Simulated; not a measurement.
# Si8Hf2Li2, r2SCAN: a self-consistent calculation at fixed positions

Program: an electronic-structure code (development build), plane waves with its own PAW datasets. The cell is a known structure type with other elements put in, at an estimated volume. It was generated, and needn't be a real material.

## Input

Lengths are in Å, energies in eV and positions fractional. Keys for the starting density, mixing and convergence are left out.

```yaml
crystal:
  lattice:
    - [0.0, 5.924433, 0.0]
    - [5.924433, 0.0, 0.0]
    - [2.962217, 2.962217, -4.99349]
  atoms:
    - { symbol: Si, position: [0.70283, 0.52337, 0.2738] }
    - { symbol: Si, position: [0.52337, 0.02337, 0.2738] }
    - { symbol: Si, position: [0.02337, 0.20283, 0.2738] }
    - { symbol: Si, position: [0.20283, 0.70283, 0.2738] }
    - { symbol: Si, position: [0.79717, 0.29717, 0.7262] }
    - { symbol: Si, position: [0.97663, 0.79717, 0.7262] }
    - { symbol: Si, position: [0.47663, 0.97663, 0.7262] }
    - { symbol: Si, position: [0.29717, 0.47663, 0.7262] }
    - { symbol: Hf, position: [0.25, 0.25, 0.5] }
    - { symbol: Hf, position: [0.75, 0.75, 0.5] }
    - { symbol: Li, position: [0.0, 0.0, 0.0] }
    - { symbol: Li, position: [0.5, 0.5, 0.0] }
kpoints:
  mp_grid: { grid: [4, 4, 4], shift: [0.0, 0.0, 0.5] }
magnetization:
  spin_polarized: false
scf:
  occupations: { method: fermi_dirac }
  lower_state_search: "off"
hamiltonian:
  pseudopotentials: { kind: paw }
  xc: r2scan
basis:
  ecutwfc: 500
```

## Result

- Free energy: -36982.6686 eV per cell, -3081.8890 eV per atom (its zero depends on the PAW datasets)
- Energy extrapolated to zero smearing: -36982.5765 eV per cell
- Valence electrons: 90
- k-points at the start of the run: 11
- Spin: not polarised

Electrons near each atom are the smooth valence density's integral over a sphere (radii in Å: Si 1.40, Hf 1.40, Li 1.40). The spheres may overlap, only waves up to 11 Å⁻¹ are summed, and the values aren't ionic charges.

| Atom | Electrons |
|---|---|
| Si 1 | 3.48 |
| Si 2 | 3.48 |
| Si 3 | 3.48 |
| Si 4 | 3.48 |
| Si 5 | 3.48 |
| Si 6 | 3.48 |
| Si 7 | 3.48 |
| Si 8 | 3.48 |
| Hf 9 | 24.93 |
| Hf 10 | 24.93 |
| Li 11 | 3.48 |
| Li 12 | 3.48 |

Long-wave Fourier components of the smooth valence density, as its integral over the cell times exp(-iG·r), in electrons:

| h k l | d, Å | Re | Im |
|---|---|---|---|
| 0 0 1 | 4.994 | -42.5 | 0.00 |
| 1 1 1 | 4.189 | 41.7 | 0.00 |
| 1 -1 0 | 4.189 | 41.7 | 0.00 |
| 1 1 0 | 3.209 | -32.2 | 0.00 |
| 1 -1 1 | 3.209 | -32.2 | 0.00 |
| 1 -1 -1 | 3.209 | -32.2 | 0.00 |
| 1 1 2 | 3.209 | -32.2 | 0.00 |
| 0 2 1 | 2.962 | 34.9 | 0.00 |
| 2 0 1 | 2.962 | 34.9 | 0.00 |
| 1 2 1 | 2.561 | 2.25 | 0.00 |
| 1 2 2 | 2.561 | 2.25 | 0.00 |
| 1 -2 0 | 2.561 | -2.25 | 0.00 |
| 1 -2 -1 | 2.561 | -2.25 | 0.00 |
| 2 1 1 | 2.561 | -2.25 | 0.00 |

This state isn't known to be the ground state.
